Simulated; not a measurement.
# Ba2Ag4, PBE: a self-consistent calculation at fixed positions

Program: an electronic-structure code (development build), plane waves with its own PAW datasets. The cell matches entry 2009180 of the Crystallography Open Database, at 1.024 times its volume per atom.

## Input

Lengths are in Å, energies in eV and positions fractional. Keys for the starting density, mixing and convergence are left out.

```yaml
crystal:
  lattice:
    - [-2.494779, 4.052586, 4.250864]
    - [4.989558, 0.0, 0.0]
    - [2.494779, 4.052586, -4.250864]
  atoms:
    - { symbol: Ba, position: [0.78875, 0.53875, 0.71125] }
    - { symbol: Ba, position: [0.21125, 0.46125, 0.28875] }
    - { symbol: Ag, position: [0.61225, 0.16449, 0.28327] }
    - { symbol: Ag, position: [0.21673, 0.16449, 0.88775] }
    - { symbol: Ag, position: [0.38775, 0.83551, 0.71673] }
    - { symbol: Ag, position: [0.78327, 0.83551, 0.11225] }
kpoints:
  mp_grid: { grid: [3, 4, 3], shift: [0.5, 0.0, 0.5] }
magnetization:
  spin_polarized: false
scf:
  occupations: { method: fermi_dirac }
  lower_state_search: "off"
hamiltonian:
  pseudopotentials: { kind: paw }
  xc: pbe
basis:
  ecutwfc: 420
```

## Result

- Free energy: -42263.1217 eV per cell, -7043.8536 eV per atom (its zero depends on the PAW datasets)
- Energy extrapolated to zero smearing: -42263.0751 eV per cell
- Valence electrons: 96
- k-points at the start of the run: 14
- Spin: not polarised

Electrons near each atom are the smooth valence density's integral over a sphere (radii in Å: Ba 1.40, Ag 1.40). The spheres may overlap, only waves up to 11 Å⁻¹ are summed, and the values aren't ionic charges.

| Atom | Electrons |
|---|---|
| Ba 1 | 7.36 |
| Ba 2 | 7.36 |
| Ag 3 | 18.02 |
| Ag 4 | 18.02 |
| Ag 5 | 18.02 |
| Ag 6 | 18.02 |

Long-wave Fourier components of the smooth valence density, as the integral over the cell of the density times exp(-iG·r), in electrons:

| h k l | d, Å | Re | Im |
|---|---|---|---|
| 0 0 1 | 5.866 | 15.4 | 0.00 |
| 1 0 0 | 5.866 | -15.4 | 0.00 |
| 0 1 0 | 4.303 | 20.8 | 0.00 |
| 1 -1 -1 | 4.303 | 20.8 | 0.00 |
| 1 0 -1 | 4.251 | -19.5 | 0.00 |
| 1 0 1 | 4.053 | 37.2 | 0.00 |
| 0 1 -1 | 3.005 | 17.5 | 0.00 |
| 1 1 0 | 3.005 | -17.5 | 0.00 |
| 1 -1 -2 | 3.005 | 17.5 | 0.00 |
| 2 -1 -1 | 3.005 | -17.5 | 0.00 |
| 0 1 2 | 2.950 | 26.7 | 0.00 |
| 1 1 1 | 2.950 | 26.7 | 0.00 |
| 1 -1 1 | 2.950 | 26.7 | 0.00 |
| 2 -1 0 | 2.950 | 26.7 | 0.00 |

This state isn't known to be the ground state.
